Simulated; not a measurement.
# NbN, r2SCAN with spin-orbit coupling: a self-consistent calculation at fixed positions

Program: an electronic-structure code (development build), plane waves with its own PAW datasets. The cell matches entry 1539262 of the Crystallography Open Database, at 1.042 times its volume per atom.

## Input

Lengths are in Å, energies in eV and positions fractional. Keys for the starting density, mixing and convergence are left out.

```yaml
crystal:
  lattice:
    - [1.490293, 2.581258, 0.0]
    - [-1.490293, 2.581258, 0.0]
    - [0.0, 0.0, 2.828514]
  atoms:
    - { symbol: Nb, position: [0.3333, 0.3334, 0.5], spin: 1, spin_axis: [0.0, 0.0, 1.0] }
    - { symbol: "N", position: [0.0, 0.0, 0.0] }
kpoints:
  mp_grid: { grid: [7, 7, 6], shift: [0.0, 0.0, 0.0] }
magnetization:
  noncollinear: true
  spin_orbit: true
scf:
  occupations: { method: fermi_dirac }
hamiltonian:
  pseudopotentials: { kind: paw_fr }
  xc: r2scan
basis:
  ecutwfc: 500
```

## Result

- Free energy: -4945.6976 eV per cell, -2472.8488 eV per atom (its zero depends on the PAW datasets)
- Energy extrapolated to zero smearing: -4945.6944 eV per cell
- Valence electrons: 18
- k-points at the start of the run: 112
- Spin: spinor wavefunctions, with every site's spin moment under 0.01 μB

Electrons near each atom are the smooth valence density's integral over a sphere (radii in Å: Nb 1.40, N 1.02). The spheres may overlap, only waves up to 11 Å⁻¹ are summed, and the values aren't ionic charges.

| Atom | Electrons |
|---|---|
| Nb 1 | 11.73 |
| N 2 | 5.05 |

Long-wave Fourier components of the smooth valence density, as its integral over the cell times exp(-iG·r), in electrons:

| h k l | d, Å | Re | Im |
|---|---|---|---|
| 0 0 1 | 2.829 | -3.14 | 0.00 |
| 0 1 0 | 2.581 | 0.14 | -4.82 |
| 1 1 0 | 2.581 | 0.14 | 4.82 |
| 1 0 0 | 2.581 | 0.14 | -4.82 |
| 0 1 1 | 1.907 | 3.60 | 2.86 |
| 0 1 -1 | 1.907 | 3.60 | 2.86 |
| 1 1 1 | 1.907 | 3.60 | -2.87 |
| 1 1 -1 | 1.907 | 3.60 | -2.87 |
| 1 0 1 | 1.907 | 3.60 | 2.87 |
| 1 0 -1 | 1.907 | 3.60 | 2.87 |
| 1 2 0 | 1.490 | 2.81 | 0.00 |
| 1 -1 0 | 1.490 | 2.81 | 0.00 |
| 2 1 0 | 1.490 | 2.81 | 0.00 |
| 0 0 2 | 1.414 | 2.39 | 0.00 |

This state isn't known to be the ground state.
